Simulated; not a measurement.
# SmIr3B2, r2SCAN: a self-consistent calculation at fixed positions

Program: an electronic-structure code (development build), plane waves with its own PAW datasets. The cell is a known structure type with other elements put in, then strained and with its atoms displaced. It was generated, and needn't be a real material.

## Input

Lengths are in Å, energies in eV and positions fractional. Keys for the starting density, mixing and convergence are left out.

```yaml
crystal:
  lattice:
    - [5.596915, 0.025839, 0.012535]
    - [-2.776081, 4.86369, -0.01771]
    - [0.007173, -0.007561, 3.166158]
  atoms:
    - { symbol: Sm, position: [0.989999, 0.001715, 0.993066] }
    - { symbol: Ir, position: [0.501037, 0.9931, 0.507345] }
    - { symbol: Ir, position: [0.5026, 0.501296, 0.511081] }
    - { symbol: Ir, position: [0.999629, 0.498843, 0.501924] }
    - { symbol: B, position: [0.333258, 0.666174, 0.004129] }
    - { symbol: B, position: [0.665075, 0.334295, 0.000249] }
kpoints:
  mp_grid: { grid: [4, 4, 6], shift: [0.5, 0.5, 0.0] }
magnetization:
  spin_polarized: false
scf:
  occupations: { method: cold, width: 0.0679 }
hamiltonian:
  pseudopotentials: { kind: paw }
  xc: r2scan
basis:
  ecutwfc: 500
```

## Result

- Free energy: -44416.2140 eV per cell, -7402.7023 eV per atom (its zero depends on the PAW datasets)
- Energy extrapolated to zero smearing: -44416.2171 eV per cell
- Valence electrons: 73
- k-points at the start of the run: 48
- Spin: not polarised

Electrons near each atom are the smooth valence density's integral over a sphere (radii in Å: Sm 1.40, Ir 1.40, B 1.15). The spheres may overlap, only waves up to 11 Å⁻¹ are summed, and the values aren't ionic charges.

| Atom | Electrons |
|---|---|
| Sm 1 | 13.72 |
| Ir 2 | 16.17 |
| Ir 3 | 16.20 |
| Ir 4 | 16.17 |
| B 5 | 2.99 |
| B 6 | 2.95 |

Long-wave Fourier components of the smooth valence density, as its integral over the cell times exp(-iG·r), in electrons:

| h k l | d, Å | Re | Im |
|---|---|---|---|
| 0 1 0 | 4.876 | -3.72 | 0.48 |
| 1 0 0 | 4.874 | -3.73 | 1.11 |
| 1 -1 0 | 4.835 | -3.65 | 1.53 |
| 0 0 1 | 3.166 | -19.4 | 1.71 |
| 1 1 0 | 2.822 | 0.94 | -0.24 |
| 1 -2 0 | 2.800 | 0.93 | 1.47 |
| 2 -1 0 | 2.798 | 0.82 | 0.87 |
| 0 1 -1 | 2.661 | 15.2 | -0.50 |
| 1 0 1 | 2.657 | 15.1 | -0.33 |
| 1 -1 1 | 2.656 | 15.2 | 0.59 |
| 1 0 -1 | 2.653 | 15.2 | 0.81 |
| 0 1 1 | 2.650 | 15.2 | -0.43 |
| 1 -1 -1 | 2.641 | 15.1 | -0.31 |
| 0 2 0 | 2.438 | 29.2 | 0.54 |

This state isn't known to be the ground state.
